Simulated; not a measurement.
# O3VLa, r2SCAN +U: a self-consistent calculation at fixed positions

Program: an electronic-structure code (development build), plane waves with its own PAW datasets. The cell is a crystal's, with a point defect. It was generated, and needn't be a real material.

## Input

Lengths are in Å, energies in eV and positions fractional. Keys for the starting density, mixing and convergence are left out.

```yaml
crystal:
  lattice:
    - [4.126042, -0.082993, 0.002384]
    - [-0.082993, 3.802816, -0.013133]
    - [0.002384, -0.013133, 3.855999]
  atoms:
    - { symbol: O, position: [0.506073, 0.503006, 0.9866] }
    - { symbol: O, position: [0.01464, 0.503666, 0.498039] }
    - { symbol: V, position: [0.505485, 0.008965, 0.49645] }
    - { symbol: La, position: [0.001503, 0.028323, 0.995628] }
    - { symbol: O, position: [0.513951, 0.495146, 0.504156] }
kpoints:
  mp_grid: { grid: [5, 5, 5], shift: [0.5, 0.5, 0.5] }
magnetization:
  spin_polarized: true
scf:
  occupations: { method: fermi_dirac }
hamiltonian:
  pseudopotentials: { kind: paw }
  xc: r2scan
  hubbard:
    projectors: all-electron-ortho-atomic
    sites: [{ species: V, l: d, u: 5.59, j: 0.88 }]
basis:
  ecutwfc: 500
```

## Result

- Free energy: -10880.8411 eV per cell, -2176.1682 eV per atom (its zero depends on the PAW datasets)
- Energy extrapolated to zero smearing: -10880.8237 eV per cell
- Valence electrons: 42
- k-points at the start of the run: 63
- Spin: collinear
- Total spin moment of the cell: about 3.4 μB

Electrons near each atom are the smooth valence density's integral over a sphere (radii in Å: O 0.95, V 1.40, La 1.40). The spheres may overlap, only waves up to 11 Å⁻¹ are summed, and the values aren't ionic charges. The spin moments are the program's own, from other spheres that don't overlap.

| Atom | Electrons | Spin moment, μB |
|---|---|---|
| O 1 | 5.53 | -0.09 |
| O 2 | 5.55 | 0.11 |
| V 3 | 12.73 | 2.04 |
| La 4 | 8.31 | 0.20 |
| O 5 | 5.67 | -0.20 |

Eigenvalues of the Hubbard occupation matrices (spin up; spin down):

- V 3 3d: 0.09 0.46 0.88 0.92 0.96; 0.02 0.03 0.04 0.07 0.17

Long-wave Fourier components of the smooth valence density, as the integral over the cell of the density times exp(-iG·r), in electrons:

| h k l | d, Å | Re | Im |
|---|---|---|---|
| 1 0 0 | 4.123 | -8.94 | 0.46 |
| 0 0 1 | 3.856 | -9.05 | 0.41 |
| 0 1 0 | 3.800 | 0.06 | -1.49 |
| 1 -1 0 | 2.855 | -0.34 | 0.15 |
| 1 0 1 | 2.818 | 7.33 | -0.35 |
| 1 0 -1 | 2.815 | 7.17 | 0.10 |
| 1 1 0 | 2.738 | -0.48 | 0.11 |
| 0 1 -1 | 2.716 | -0.43 | 0.44 |
| 0 1 1 | 2.697 | -0.46 | -0.50 |
| 1 -1 1 | 2.301 | 12.7 | 1.26 |
| 1 -1 -1 | 2.288 | 12.4 | 0.00 |
| 1 1 -1 | 2.237 | 11.9 | -1.98 |
| 1 1 1 | 2.228 | 12.1 | -0.76 |
| 2 0 0 | 2.062 | 16.8 | -1.81 |

This state isn't known to be the ground state.
